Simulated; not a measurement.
# Rb2K2Te2, a composed functional: a self-consistent calculation at fixed positions

Program: an electronic-structure code (development build), plane waves with its own PAW datasets. The cell is a known structure type with other elements put in, at an estimated volume. It was generated, and needn't be a real material.

## Input

Lengths are in Å, energies in eV and positions fractional. Keys for the starting density, mixing and convergence are left out.

```yaml
crystal:
  lattice:
    - [5.161391, 0.0, 0.0]
    - [0.0, 5.161391, 0.0]
    - [0.0, 0.0, 8.378422]
  atoms:
    - { symbol: Rb, position: [0.75, 0.25, 0.5] }
    - { symbol: Rb, position: [0.25, 0.75, 0.5] }
    - { symbol: K, position: [0.25, 0.25, 0.166] }
    - { symbol: K, position: [0.75, 0.75, 0.834] }
    - { symbol: Te, position: [0.25, 0.25, 0.723] }
    - { symbol: Te, position: [0.75, 0.75, 0.277] }
kpoints:
  mp_grid: { grid: [2, 2, 1], shift: [0, 0, 0] }
magnetization:
  spin_polarized: false
scf:
  occupations: { method: fermi_dirac }
hamiltonian:
  pseudopotentials: { kind: paw }
  xc:
    exchange: pbe
    correlation: pbe
    exx: { coeff: 0.12, omega: 0.325 }
basis:
  ecutwfc: 420
```

## Result

The hybrid ran on the mesh above. Its free energy and density were then corrected to a 4×4×2 mesh, by adding the change that a PBE run showed between the two meshes.

- Free energy: -23581.8389 eV per cell, -3930.3065 eV per atom (its zero depends on the PAW datasets)
- Valence electrons: 68
- k-points at the start of the run: 3
- Spin: not polarised

Electrons near each atom are the smooth valence density's integral over a sphere (radii in Å: Rb 1.40, K 1.40, Te 1.40). The spheres may overlap, only waves up to 11 Å⁻¹ are summed, and the values aren't ionic charges.

| Atom | Electrons |
|---|---|
| Rb 1 | 7.59 |
| Rb 2 | 7.59 |
| K 3 | 7.81 |
| K 4 | 7.81 |
| Te 5 | 14.26 |
| Te 6 | 14.26 |

Long-wave Fourier components of the smooth valence density, as the integral over the cell of the density times exp(-iG·r), in electrons:

| h k l | d, Å | Re | Im |
|---|---|---|---|
| 0 0 1 | 8.378 | -12.7 | 0.00 |
| 0 1 1 | 4.394 | 13.3 | 0.00 |
| 0 1 -1 | 4.394 | -13.3 | 0.00 |
| 1 0 1 | 4.394 | 13.3 | 0.00 |
| 1 0 -1 | 4.394 | -13.3 | 0.00 |
| 0 0 2 | 4.189 | -17.5 | 0.00 |
| 1 1 0 | 3.650 | -23.4 | 0.00 |
| 1 -1 0 | 3.650 | 23.4 | 0.00 |
| 1 1 1 | 3.346 | -11.5 | 0.00 |
| 1 1 -1 | 3.346 | -11.5 | 0.00 |
| 1 -1 1 | 3.346 | 11.5 | 0.00 |
| 1 -1 -1 | 3.346 | 11.5 | 0.00 |
| 0 1 2 | 3.253 | -16.2 | 0.00 |
| 0 1 -2 | 3.253 | 16.2 | 0.00 |

This state isn't known to be the ground state.
